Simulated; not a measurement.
# O8Mg2Na4Si2, PBE: a self-consistent calculation at fixed positions

Program: an electronic-structure code (development build), plane waves with its own PAW datasets. The cell matches entry 2106243 of the Crystallography Open Database, at 1.013 times its volume per atom.

## Input

Lengths are in Å, energies in eV and positions fractional. Keys for the starting density, mixing and convergence are left out.

```yaml
crystal:
  lattice:
    - [7.046175, 0.0, 0.0]
    - [0.0, 5.508371, 0.0]
    - [0.002762, 0.0, 5.283376]
  atoms:
    - { symbol: O, position: [0.71678, 0.60026, 0.43548] }
    - { symbol: O, position: [0.21678, 0.39974, 0.93548] }
    - { symbol: O, position: [0.27791, 0.71452, 0.31204] }
    - { symbol: O, position: [0.77791, 0.28548, 0.81204] }
    - { symbol: Mg, position: [0.0, 0.18612, 0.0] }
    - { symbol: Mg, position: [0.5, 0.81388, 0.5] }
    - { symbol: O, position: [0.93827, 0.21182, 0.36245] }
    - { symbol: O, position: [0.43827, 0.78818, 0.86245] }
    - { symbol: O, position: [0.55832, 0.15553, 0.42645] }
    - { symbol: O, position: [0.05832, 0.84447, 0.92645] }
    - { symbol: Na, position: [0.49469, 0.18565, 0.98922] }
    - { symbol: Na, position: [0.99469, 0.81435, 0.48922] }
    - { symbol: Na, position: [0.7499, 0.6718, 0.98468] }
    - { symbol: Na, position: [0.2499, 0.3282, 0.48468] }
    - { symbol: Si, position: [0.24768, 0.68748, 0.00561] }
    - { symbol: Si, position: [0.74768, 0.31252, 0.50561] }
kpoints:
  mp_grid: { grid: [3, 3, 4], shift: [0.5, 0.0, 0.0] }
magnetization:
  spin_polarized: false
scf:
  occupations: { method: fermi_dirac }
  lower_state_search: "off"
hamiltonian:
  pseudopotentials: { kind: paw }
  xc: pbe
basis:
  ecutwfc: 420
```

## Result

- Free energy: -15623.7524 eV per cell, -976.4845 eV per atom (its zero depends on the PAW datasets)
- Energy extrapolated to zero smearing: -15623.7524 eV per cell
- Valence electrons: 112
- k-points at the start of the run: 14
- Spin: not polarised

Electrons near each atom are the smooth valence density's integral over a sphere (radii in Å: O 0.95, Mg 1.40, Na 1.40, Si 1.40). The spheres may overlap, only waves up to 11 Å⁻¹ are summed, and the values aren't ionic charges.

| Atom | Electrons |
|---|---|
| O 1 | 5.84 |
| O 2 | 5.84 |
| O 3 | 5.86 |
| O 4 | 5.86 |
| Mg 5 | 9.91 |
| Mg 6 | 9.91 |
| O 7 | 5.84 |
| O 8 | 5.84 |
| O 9 | 5.84 |
| O 10 | 5.84 |
| Na 11 | 8.46 |
| Na 12 | 8.46 |
| Na 13 | 8.37 |
| Na 14 | 8.37 |
| Si 15 | 7.12 |
| Si 16 | 7.12 |

Long-wave Fourier components of the smooth valence density, as its integral over the cell times exp(-iG·r), in electrons:

| h k l | d, Å | Re | Im |
|---|---|---|---|
| 0 1 0 | 5.508 | 0.90 | 0.00 |
| 1 1 0 | 4.340 | 1.22 | -5.55 |
| 1 -1 0 | 4.340 | -1.22 | 5.55 |
| 1 0 1 | 4.228 | 4.09 | -2.57 |
| 1 0 -1 | 4.226 | 8.86 | 0.45 |
| 0 1 1 | 3.813 | 0.07 | -7.26 |
| 0 1 -1 | 3.813 | -0.07 | -7.26 |
| 2 0 0 | 3.523 | 8.52 | 0.57 |
| 1 1 1 | 3.354 | 3.02 | -2.60 |
| 1 -1 1 | 3.354 | 3.02 | -2.60 |
| 1 1 -1 | 3.353 | 0.66 | -1.09 |
| 1 -1 -1 | 3.353 | 0.66 | -1.09 |
| 2 1 0 | 2.968 | 31.8 | 0.79 |
| 2 -1 0 | 2.968 | 31.8 | 0.79 |

This state isn't known to be the ground state.
